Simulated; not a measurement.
# Pd8S8, PBEsol: a self-consistent calculation at fixed positions

Program: an electronic-structure code (development build), plane waves with its own PAW datasets. The cell matches entry 1011155 of the Crystallography Open Database, at 0.978 times its volume per atom.

## Input

Lengths are in Å, energies in eV and positions fractional. Keys for the starting density, mixing and convergence are left out.

```yaml
crystal:
  lattice:
    - [6.3819391, 0.0, 0.0]
    - [0.0, 6.3819391, 0.0]
    - [0.0, 0.0, 6.58044421]
  atoms:
    - { symbol: Pd, position: [0.0, 0.0, 0.25] }
    - { symbol: Pd, position: [0.0, 0.0, 0.75] }
    - { symbol: Pd, position: [0.0, 0.5, 0.0] }
    - { symbol: Pd, position: [0.5, 0.0, 0.5] }
    - { symbol: Pd, position: [0.475, 0.25, 0.0] }
    - { symbol: Pd, position: [0.75, 0.475, 0.5] }
    - { symbol: Pd, position: [0.525, 0.75, 0.0] }
    - { symbol: Pd, position: [0.25, 0.525, 0.5] }
    - { symbol: S, position: [0.2, 0.32, 0.22] }
    - { symbol: S, position: [0.68, 0.2, 0.72] }
    - { symbol: S, position: [0.8, 0.68, 0.22] }
    - { symbol: S, position: [0.32, 0.8, 0.72] }
    - { symbol: S, position: [0.8, 0.68, 0.78] }
    - { symbol: S, position: [0.32, 0.8, 0.28] }
    - { symbol: S, position: [0.2, 0.32, 0.78] }
    - { symbol: S, position: [0.68, 0.2, 0.28] }
kpoints:
  mp_grid: { grid: [3, 3, 3], shift: [0.0, 0.0, 0.5] }
magnetization:
  spin_polarized: false
scf:
  occupations: { method: fermi_dirac, width: 0.0807 }
hamiltonian:
  pseudopotentials: { kind: paw }
  xc: pbesol
basis:
  ecutwfc: 420
```

## Result

- Free energy: -62338.5442 eV per cell, -3896.1590 eV per atom (its zero depends on the PAW datasets)
- Energy extrapolated to zero smearing: -62338.5296 eV per cell
- Valence electrons: 192
- k-points at the start of the run: 6
- Spin: not polarised

Electrons near each atom are the smooth valence density's integral over a sphere (radii in Å: Pd 1.40, S 1.32). The spheres may overlap, only waves up to 11 Å⁻¹ are summed, and the values aren't ionic charges.

| Atom | Electrons |
|---|---|
| Pd 1 | 17.30 |
| Pd 2 | 17.30 |
| Pd 3 | 17.81 |
| Pd 4 | 17.81 |
| Pd 5 | 17.61 |
| Pd 6 | 17.61 |
| Pd 7 | 17.61 |
| Pd 8 | 17.61 |
| S 9 | 5.61 |
| S 10 | 5.61 |
| S 11 | 5.61 |
| S 12 | 5.61 |
| S 13 | 5.61 |
| S 14 | 5.61 |
| S 15 | 5.61 |
| S 16 | 5.61 |

Long-wave Fourier components of the smooth valence density, as its integral over the cell times exp(-iG·r), in electrons:

| h k l | d, Å | Re | Im |
|---|---|---|---|
| 0 1 0 | 6.382 | -1.87 | 0.00 |
| 1 0 0 | 6.382 | -1.87 | 0.00 |
| 0 1 1 | 4.581 | -2.66 | 0.00 |
| 0 1 -1 | 4.581 | -2.66 | 0.00 |
| 1 0 1 | 4.581 | 2.66 | 0.00 |
| 1 0 -1 | 4.581 | 2.66 | 0.00 |
| 1 1 0 | 4.513 | -4.27 | 0.00 |
| 1 -1 0 | 4.513 | -4.27 | 0.00 |
| 1 1 1 | 3.722 | -12.7 | 0.00 |
| 1 1 -1 | 3.722 | -12.7 | 0.00 |
| 1 -1 1 | 3.722 | 12.7 | 0.00 |
| 1 -1 -1 | 3.722 | 12.7 | 0.00 |
| 0 0 2 | 3.290 | 27.9 | 0.00 |
| 0 2 0 | 3.191 | 31.3 | 0.00 |

This state isn't known to be the ground state.
